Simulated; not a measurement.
# K2H8Al2, a composed functional: a self-consistent calculation at fixed positions

Program: an electronic-structure code (development build), plane waves with its own PAW datasets. The cell is disordered. It was generated, and needn't be a real material.

## Input

Lengths are in Å, energies in eV and positions fractional. Keys for the starting density, mixing and convergence are left out.

```yaml
crystal:
  lattice:
    - [4.7451, 0.568532, -0.504521]
    - [-0.194896, 6.72595, -0.472983]
    - [0.131513, 1.131659, 6.102122]
  atoms:
    - { symbol: K, position: [0.038007, 0.225111, 0.322862] }
    - { symbol: K, position: [0.120154, 0.684235, 0.678761] }
    - { symbol: H, position: [0.629427, 0.547068, 0.514425] }
    - { symbol: H, position: [0.539588, 0.509326, 0.280991] }
    - { symbol: H, position: [0.30773, 0.344573, 0.962108] }
    - { symbol: H, position: [0.894909, 0.011036, 0.870577] }
    - { symbol: H, position: [0.599884, 0.879208, 0.750546] }
    - { symbol: H, position: [0.138643, 0.139037, 0.903342] }
    - { symbol: H, position: [0.657722, 0.548092, 0.879891] }
    - { symbol: H, position: [0.573811, 0.83421, 0.427082] }
    - { symbol: Al, position: [0.595486, 0.262773, 0.727088] }
    - { symbol: Al, position: [0.555137, 0.956277, 0.08258] }
kpoints:
  mp_grid: { grid: [4, 3, 3], shift: [0.0, 0.0, 0.0] }
magnetization:
  spin_polarized: false
scf:
  occupations: { method: fermi_dirac, width: 0.1152 }
  lower_state_search: "off"
hamiltonian:
  pseudopotentials: { kind: paw }
  xc: { exchange: r2scan, correlation: pbe }
basis:
  ecutwfc: 500
```

## Result

- Free energy: -4284.6817 eV per cell, -357.0568 eV per atom (its zero depends on the PAW datasets)
- Energy extrapolated to zero smearing: -4284.6210 eV per cell
- Valence electrons: 32
- k-points at the start of the run: 19
- Spin: not polarised

Electrons near each atom are the smooth valence density's integral over a sphere (radii in Å: K 1.40, H 0.66, Al 1.40). The spheres may overlap, only waves up to 11 Å⁻¹ are summed, and the values aren't ionic charges.

| Atom | Electrons |
|---|---|
| K 1 | 7.83 |
| K 2 | 7.83 |
| H 3 | 0.49 |
| H 4 | 0.51 |
| H 5 | 0.54 |
| H 6 | 0.53 |
| H 7 | 0.54 |
| H 8 | 0.49 |
| H 9 | 0.53 |
| H 10 | 0.54 |
| Al 11 | 1.70 |
| Al 12 | 1.65 |

Long-wave Fourier components of the smooth valence density, as its integral over the cell times exp(-iG·r), in electrons:

| h k l | d, Å | Re | Im |
|---|---|---|---|
| 0 1 0 | 6.666 | -0.67 | -1.55 |
| 0 0 1 | 6.152 | -4.01 | 2.88 |
| 0 1 1 | 4.815 | -7.51 | -4.01 |
| 1 0 0 | 4.771 | 6.07 | -3.26 |
| 0 1 -1 | 4.275 | 11.7 | 1.19 |
| 1 1 0 | 4.087 | 1.03 | -1.45 |
| 1 0 -1 | 3.909 | -5.16 | 2.13 |
| 1 -1 0 | 3.701 | -0.44 | 4.07 |
| 1 0 1 | 3.644 | -1.75 | 0.32 |
| 1 1 1 | 3.421 | -11.1 | 3.03 |
| 1 1 -1 | 3.387 | 8.87 | -1.14 |
| 1 -1 -1 | 3.358 | -4.49 | 4.92 |
| 0 2 0 | 3.333 | -6.99 | -4.97 |
| 0 2 1 | 3.088 | 6.64 | 2.95 |

This state isn't known to be the ground state.
